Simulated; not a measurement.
# Te4In4Br3, PBE: a self-consistent calculation at fixed positions

Program: an electronic-structure code (development build), plane waves with its own PAW datasets. The cell is a crystal's, with a point defect. It was generated, and needn't be a real material.

## Input

Lengths are in Å, energies in eV and positions fractional. Keys for the starting density, mixing and convergence are left out.

```yaml
crystal:
  lattice:
    - [7.435332, 0.11801, -0.37353]
    - [0.121655, 7.469462, 0.050475]
    - [3.148161, 0.105178, 7.36519]
  atoms:
    - { symbol: Te, position: [0.77156, 0.121912, 0.420909] }
    - { symbol: Te, position: [0.71595, 0.652062, 0.085593] }
    - { symbol: Te, position: [0.222056, 0.911949, 0.548665] }
    - { symbol: Te, position: [0.250715, 0.380235, 0.949885] }
    - { symbol: In, position: [0.849238, 0.291981, 0.129475] }
    - { symbol: In, position: [0.652023, 0.77757, 0.380584] }
    - { symbol: In, position: [0.131291, 0.727165, 0.892198] }
    - { symbol: In, position: [0.374744, 0.18977, 0.604665] }
    - { symbol: Br, position: [0.736935, 0.081674, 0.927009] }
    - { symbol: Br, position: [0.748193, 0.608835, 0.568468] }
    - { symbol: Br, position: [0.270045, 0.393272, 0.411517] }
kpoints:
  mp_grid: { grid: [3, 3, 3], shift: [0.0, 0.0, 0.0] }
magnetization:
  spin_polarized: false
scf:
  occupations: { method: gaussian, width: 0.0106 }
  lower_state_search: "off"
hamiltonian:
  pseudopotentials: { kind: paw }
  xc: pbe
basis:
  ecutwfc: 420
```

## Result

- Free energy: -58663.0420 eV per cell, -5333.0038 eV per atom (its zero depends on the PAW datasets)
- Energy extrapolated to zero smearing: -58663.0417 eV per cell
- Valence electrons: 137
- k-points at the start of the run: 14
- Spin: not polarised

Electrons near each atom are the smooth valence density's integral over a sphere (radii in Å: Te 1.40, In 1.40, Br 1.40). The spheres may overlap, only waves up to 11 Å⁻¹ are summed, and the values aren't ionic charges.

| Atom | Electrons |
|---|---|
| Te 1 | 14.23 |
| Te 2 | 14.22 |
| Te 3 | 14.16 |
| Te 4 | 14.08 |
| In 5 | 11.50 |
| In 6 | 11.80 |
| In 7 | 11.35 |
| In 8 | 11.59 |
| Br 9 | 6.05 |
| Br 10 | 6.26 |
| Br 11 | 6.13 |

Long-wave Fourier components of the smooth valence density, as its integral over the cell times exp(-iG·r), in electrons:

| h k l | d, Å | Re | Im |
|---|---|---|---|
| 0 0 1 | 7.513 | -6.24 | -5.42 |
| 0 1 0 | 7.466 | 1.24 | -2.58 |
| 1 0 0 | 6.982 | -0.25 | 7.84 |
| 1 0 1 | 6.320 | 51.6 | 4.81 |
| 0 1 1 | 5.338 | -31.8 | 5.36 |
| 0 1 -1 | 5.255 | -29.6 | -3.67 |
| 1 1 0 | 5.163 | -8.37 | 3.16 |
| 1 -1 0 | 5.039 | 5.70 | 2.39 |
| 1 1 1 | 4.910 | -17.3 | 8.33 |
| 1 -1 1 | 4.742 | 20.7 | 7.29 |
| 1 0 -1 | 4.410 | -19.6 | 1.88 |
| 1 0 2 | 3.923 | 4.34 | -3.23 |
| 1 1 -1 | 3.807 | 11.2 | 6.13 |
| 1 -1 -1 | 3.787 | -18.5 | 12.5 |

This state isn't known to be the ground state.
